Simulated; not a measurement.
# Mn2Al2F10, PBE: a self-consistent calculation at fixed positions

Program: an electronic-structure code (development build), plane waves with its own PAW datasets. The cell is strained, with displaced atoms. It was generated, and needn't be a real material.

## Input

Lengths are in Å, energies in eV and positions fractional. Keys for the starting density, mixing and convergence are left out.

```yaml
crystal:
  lattice:
    - [3.551501, 0.022612, 0.001161]
    - [1.744663, -4.908834, 0.020387]
    - [-0.003089, 0.03834, -9.523464]
  atoms:
    - { symbol: Mn, position: [0.478175, 0.980056, 0.006858] }
    - { symbol: Mn, position: [0.508977, 0.009007, 0.474609] }
    - { symbol: Al, position: [0.225893, 0.593673, 0.744284] }
    - { symbol: Al, position: [0.783666, 0.412503, 0.248744] }
    - { symbol: F, position: [0.311143, 0.383459, 0.885847] }
    - { symbol: F, position: [0.674643, 0.657332, 0.403382] }
    - { symbol: F, position: [0.717639, 0.664353, 0.134818] }
    - { symbol: F, position: [0.354863, 0.345033, 0.610036] }
    - { symbol: F, position: [0.077852, 0.871582, 0.886106] }
    - { symbol: F, position: [0.943686, 0.138211, 0.390855] }
    - { symbol: F, position: [0.933481, 0.140986, 0.125253] }
    - { symbol: F, position: [0.122032, 0.838502, 0.611678] }
    - { symbol: F, position: [0.719649, 0.635198, 0.750908] }
    - { symbol: F, position: [0.335175, 0.354503, 0.25138] }
kpoints:
  mp_grid: { grid: [5, 4, 2], shift: [0.0, 0.0, 0.5] }
magnetization:
  spin_polarized: false
scf:
  occupations: { method: fermi_dirac }
  lower_state_search: "off"
hamiltonian:
  pseudopotentials: { kind: paw }
  xc: pbe
basis:
  ecutwfc: 420
```

## Result

- Free energy: -16962.7724 eV per cell, -1211.6266 eV per atom (its zero depends on the PAW datasets)
- Energy extrapolated to zero smearing: -16962.4967 eV per cell
- Valence electrons: 106
- k-points at the start of the run: 20
- Spin: not polarised

Electrons near each atom are the smooth valence density's integral over a sphere (radii in Å: Mn 1.40, Al 1.40, F 0.96). The spheres may overlap, only waves up to 11 Å⁻¹ are summed, and the values aren't ionic charges.

| Atom | Electrons |
|---|---|
| Mn 1 | 14.06 |
| Mn 2 | 14.45 |
| Al 3 | 5.19 |
| Al 4 | 4.95 |
| F 5 | 6.77 |
| F 6 | 6.77 |
| F 7 | 6.81 |
| F 8 | 6.77 |
| F 9 | 6.73 |
| F 10 | 6.76 |
| F 11 | 6.77 |
| F 12 | 6.76 |
| F 13 | 6.84 |
| F 14 | 6.84 |

Long-wave Fourier components of the smooth valence density, as its integral over the cell times exp(-iG·r), in electrons:

| h k l | d, Å | Re | Im |
|---|---|---|---|
| 0 0 1 | 9.523 | -1.65 | -3.19 |
| 0 1 0 | 4.920 | 15.4 | 2.12 |
| 0 0 2 | 4.762 | 15.7 | 2.48 |
| 0 1 -1 | 4.385 | 11.1 | 6.07 |
| 0 1 1 | 4.357 | -10.2 | -2.20 |
| 0 1 -2 | 3.435 | 29.1 | -1.08 |
| 0 1 2 | 3.408 | 29.9 | 3.49 |
| 1 0 0 | 3.354 | -15.2 | -1.75 |
| 1 1 0 | 3.327 | -16.2 | -1.03 |
| 0 0 3 | 3.174 | -3.98 | -4.56 |
| 1 0 1 | 3.166 | 13.6 | -0.24 |
| 1 0 -1 | 3.162 | -8.38 | -3.40 |
| 1 1 -1 | 3.144 | 8.44 | -5.56 |
| 1 1 1 | 3.138 | -9.98 | 1.41 |

This state isn't known to be the ground state.
